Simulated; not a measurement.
# Cl2Y2Be, PBE: a self-consistent calculation at fixed positions

Program: an electronic-structure code (development build), plane waves with its own PAW datasets. The cell is a crystal's, with a point defect. It was generated, and needn't be a real material.

## Input

Lengths are in Å, energies in eV and positions fractional. Keys for the starting density, mixing and convergence are left out.

```yaml
crystal:
  lattice:
    - [1.880851, 3.233115, 0.034527]
    - [-1.996084, 3.299645, -0.065812]
    - [0.252209, -0.045401, 9.502827]
  atoms:
    - { symbol: Cl, position: [0.383256, 0.299633, 0.835788] }
    - { symbol: Cl, position: [0.599541, 0.696466, 0.177684] }
    - { symbol: "Y", position: [0.392639, 0.251357, 0.354893] }
    - { symbol: "Y", position: [0.664804, 0.635401, 0.638799] }
    - { symbol: Be, position: [0.030406, 0.004525, 0.501202] }
kpoints:
  mp_grid: { grid: [6, 5, 2], shift: [0.5, 0.0, 0.5] }
magnetization:
  spin_polarized: false
scf:
  occupations: { method: fermi_dirac }
  lower_state_search: "off"
hamiltonian:
  pseudopotentials: { kind: paw }
  xc: pbe
basis:
  ecutwfc: 420
```

## Result

- Free energy: -9953.3983 eV per cell, -1990.6797 eV per atom (its zero depends on the PAW datasets)
- Energy extrapolated to zero smearing: -9953.3419 eV per cell
- Valence electrons: 38
- k-points at the start of the run: 30
- Spin: not polarised

Electrons near each atom are the smooth valence density's integral over a sphere (radii in Å: Cl 1.28, Y 1.40, Be 1.31). The spheres may overlap, only waves up to 11 Å⁻¹ are summed, and the values aren't ionic charges.

| Atom | Electrons |
|---|---|
| Cl 1 | 6.20 |
| Cl 2 | 6.27 |
| Y 3 | 9.03 |
| Y 4 | 8.94 |
| Be 5 | 2.17 |

Long-wave Fourier components of the smooth valence density, as its integral over the cell times exp(-iG·r), in electrons:

| h k l | d, Å | Re | Im |
|---|---|---|---|
| 0 0 1 | 9.493 | -8.13 | -0.47 |
| 0 0 2 | 4.746 | -7.48 | 0.41 |
| 0 1 0 | 3.381 | -5.72 | -1.61 |
| 1 0 0 | 3.281 | -12.9 | 0.87 |
| 1 1 0 | 3.265 | -7.32 | -1.33 |
| 0 1 -1 | 3.237 | 1.79 | 3.24 |
| 0 0 3 | 3.164 | 1.65 | 1.57 |
| 1 0 1 | 3.140 | -1.13 | 0.49 |
| 0 1 1 | 3.136 | -0.65 | -2.08 |
| 1 1 -1 | 3.095 | 0.07 | 0.06 |
| 1 1 1 | 3.080 | 2.52 | 2.07 |
| 1 0 -1 | 3.063 | 3.23 | -2.68 |
| 0 1 -2 | 2.821 | -11.2 | -2.93 |
| 1 0 2 | 2.751 | 14.6 | -1.43 |

This state isn't known to be the ground state.
